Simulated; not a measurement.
# Ba2Mg2F8Ir2Mo2, a composed functional: a self-consistent calculation at fixed positions

Program: an electronic-structure code (development build), plane waves with its own PAW datasets. The cell is a stack of two films. It was generated, and needn't be a real material.

## Input

Lengths are in Å, energies in eV and positions fractional. Keys for the starting density, mixing and convergence are left out.

```yaml
crystal:
  lattice:
    - [5.249579, 0.004427, -0.056632]
    - [0.003857, 4.517257, -0.024372]
    - [-0.119805, -0.059177, 10.713029]
  atoms:
    - { symbol: Ba, position: [0.996723, 0.200762, 0.206614], spin: 0.0 }
    - { symbol: Ba, position: [0.483387, 0.763026, 0.488137], spin: 0.0 }
    - { symbol: Mg, position: [0.518915, 0.7811, 0.131416], spin: 0.0 }
    - { symbol: Mg, position: [0.005769, 0.24367, 0.578019], spin: 0.0 }
    - { symbol: F, position: [0.681388, 0.760838, 0.266883], spin: 0.0 }
    - { symbol: F, position: [0.244213, 0.212566, 0.427017], spin: 0.0 }
    - { symbol: F, position: [0.253682, 0.733819, 0.236133], spin: 0.0 }
    - { symbol: F, position: [0.74541, 0.208808, 0.459412], spin: 0.0 }
    - { symbol: F, position: [0.836557, 0.730994, 0.035374], spin: 0.0 }
    - { symbol: F, position: [0.333958, 0.197366, 0.662312], spin: 0.0 }
    - { symbol: F, position: [0.529221, 0.266492, 0.110877], spin: 0.0 }
    - { symbol: F, position: [0.008924, 0.732657, 0.579719], spin: 0.0 }
    - { symbol: Ir, position: [0.688989, 0.353193, 0.932134], spin: 1.0 }
    - { symbol: Ir, position: [0.220877, 0.057715, 0.950187], spin: 1.0 }
    - { symbol: Mo, position: [0.706631, 0.858103, 0.806053], spin: 2.0 }
    - { symbol: Mo, position: [0.215605, 0.569871, 0.805527], spin: 2.0 }
kpoints:
  mp_grid: { grid: [4, 4, 2], shift: [0.0, 0.5, 0.5] }
magnetization:
  spin_polarized: true
scf:
  occupations: { method: fermi_dirac, width: 0.0393 }
hamiltonian:
  pseudopotentials: { kind: paw }
  xc: { exchange: { b88: 0.4, rpw86: 0.6 }, correlation: pbesol }
basis:
  ecutwfc: 420
```

## Result

- Free energy: -56411.8278 eV per cell, -3525.7392 eV per atom (its zero depends on the PAW datasets)
- Energy extrapolated to zero smearing: -56411.8093 eV per cell
- Valence electrons: 158
- k-points at the start of the run: 16
- Spin: collinear
- Total spin moment of the cell: about 0.8 μB

Electrons near each atom are the smooth valence density's integral over a sphere (radii in Å: Ba 1.40, Mg 1.40, F 0.96, Ir 1.40, Mo 1.40). The spheres may overlap, only waves up to 11 Å⁻¹ are summed, and the values aren't ionic charges. The spin moments are the program's own, from other spheres that don't overlap.

| Atom | Electrons | Spin moment, μB |
|---|---|---|
| Ba 1 | 7.40 | 0.00 |
| Ba 2 | 7.39 | 0.01 |
| Mg 3 | 10.66 | 0.00 |
| Mg 4 | 9.62 | 0.00 |
| F 5 | 6.82 | 0.00 |
| F 6 | 6.74 | 0.00 |
| F 7 | 6.77 | 0.00 |
| F 8 | 6.76 | 0.00 |
| F 9 | 6.74 | 0.02 |
| F 10 | 6.71 | 0.00 |
| F 11 | 6.74 | 0.00 |
| F 12 | 6.69 | 0.02 |
| Ir 13 | 15.89 | 0.00 |
| Ir 14 | 15.81 | 0.12 |
| Mo 15 | 12.39 | 1.41 |
| Mo 16 | 12.33 | -1.00 |

Long-wave Fourier components of the smooth valence density, as its integral over the cell times exp(-iG·r), in electrons:

| h k l | d, Å | Re | Im |
|---|---|---|---|
| 0 0 1 | 10.711 | 20.2 | 9.51 |
| 0 0 2 | 5.355 | 12.9 | 3.87 |
| 1 0 0 | 5.249 | -5.91 | -0.74 |
| 1 0 -1 | 4.755 | -17.8 | -0.87 |
| 1 0 1 | 4.673 | -7.83 | 16.9 |
| 0 1 0 | 4.517 | 8.66 | -1.82 |
| 0 1 -1 | 4.178 | -7.26 | 10.0 |
| 0 1 1 | 4.146 | 6.51 | 2.75 |
| 1 0 -2 | 3.790 | 6.81 | 8.85 |
| 1 0 2 | 3.708 | 1.71 | 3.33 |
| 0 0 3 | 3.570 | -18.3 | 15.5 |
| 0 1 -2 | 3.471 | 1.21 | -23.2 |
| 0 1 2 | 3.434 | 10.3 | -25.4 |
| 1 1 0 | 3.426 | -7.29 | -11.8 |

This state isn't known to be the ground state.
